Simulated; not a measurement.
# CdRb2Se2O6, PBE: a self-consistent calculation at fixed positions

Program: an electronic-structure code (development build), plane waves with its own PAW datasets. The cell is strained, with displaced atoms. It was generated, and needn't be a real material.

## Input

Lengths are in Å, energies in eV and positions fractional. Keys for the starting density, mixing and convergence are left out.

```yaml
crystal:
  lattice:
    - [5.71427, 0.187945, 0.111124]
    - [-2.69437, 4.856569, -0.069877]
    - [-2.676183, 1.537362, 6.614793]
  atoms:
    - { symbol: Cd, position: [0.975921, 0.977983, 0.000261] }
    - { symbol: Rb, position: [0.822966, 0.199167, 0.401605] }
    - { symbol: Rb, position: [0.19024, 0.772494, 0.585105] }
    - { symbol: Se, position: [0.631011, 0.394852, 0.865288] }
    - { symbol: Se, position: [0.380567, 0.623058, 0.108139] }
    - { symbol: O, position: [0.785872, 0.283388, 0.789344] }
    - { symbol: O, position: [0.708857, 0.743452, 0.766491] }
    - { symbol: O, position: [0.239418, 0.230385, 0.759605] }
    - { symbol: O, position: [0.272588, 0.748656, 0.222593] }
    - { symbol: O, position: [0.716869, 0.730834, 0.223198] }
    - { symbol: O, position: [0.258777, 0.266476, 0.238885] }
kpoints:
  mp_grid: { grid: [4, 4, 3], shift: [0.0, 0.0, 0.0] }
magnetization:
  spin_polarized: false
scf:
  occupations: { method: fermi_dirac }
  lower_state_search: "off"
hamiltonian:
  pseudopotentials: { kind: paw }
  xc: pbe
basis:
  ecutwfc: 420
```

## Result

- Free energy: -29129.7020 eV per cell, -2648.1547 eV per atom (its zero depends on the PAW datasets)
- Energy extrapolated to zero smearing: -29129.7020 eV per cell
- Valence electrons: 106
- k-points at the start of the run: 26
- Spin: not polarised

Electrons near each atom are the smooth valence density's integral over a sphere (radii in Å: Cd 1.40, Rb 1.40, Se 1.40, O 0.95). The spheres may overlap, only waves up to 11 Å⁻¹ are summed, and the values aren't ionic charges.

| Atom | Electrons |
|---|---|
| Cd 1 | 18.70 |
| Rb 2 | 7.47 |
| Rb 3 | 7.48 |
| Se 4 | 16.66 |
| Se 5 | 16.73 |
| O 6 | 5.85 |
| O 7 | 5.74 |
| O 8 | 5.55 |
| O 9 | 5.79 |
| O 10 | 5.73 |
| O 11 | 5.65 |

Long-wave Fourier components of the smooth valence density, as its integral over the cell times exp(-iG·r), in electrons:

| h k l | d, Å | Re | Im |
|---|---|---|---|
| 0 0 1 | 6.671 | 31.1 | 1.09 |
| 1 0 0 | 4.966 | 1.08 | 2.49 |
| 0 1 0 | 4.807 | -2.36 | 3.74 |
| 1 -1 -1 | 4.633 | 3.40 | 0.88 |
| 1 0 -1 | 4.479 | 15.4 | 2.19 |
| 0 1 1 | 4.418 | 14.9 | 1.99 |
| 1 -1 0 | 4.394 | 19.0 | 3.93 |
| 1 0 1 | 3.623 | -16.7 | 4.26 |
| 0 1 -1 | 3.530 | -14.7 | 5.27 |
| 1 -1 -2 | 3.404 | -15.8 | 2.33 |
| 0 0 2 | 3.336 | -8.00 | 0.43 |
| 1 -1 1 | 3.132 | 38.8 | 1.25 |
| 1 0 -2 | 3.100 | 41.2 | -1.78 |
| 0 1 2 | 3.099 | 40.8 | 4.44 |

This state isn't known to be the ground state.
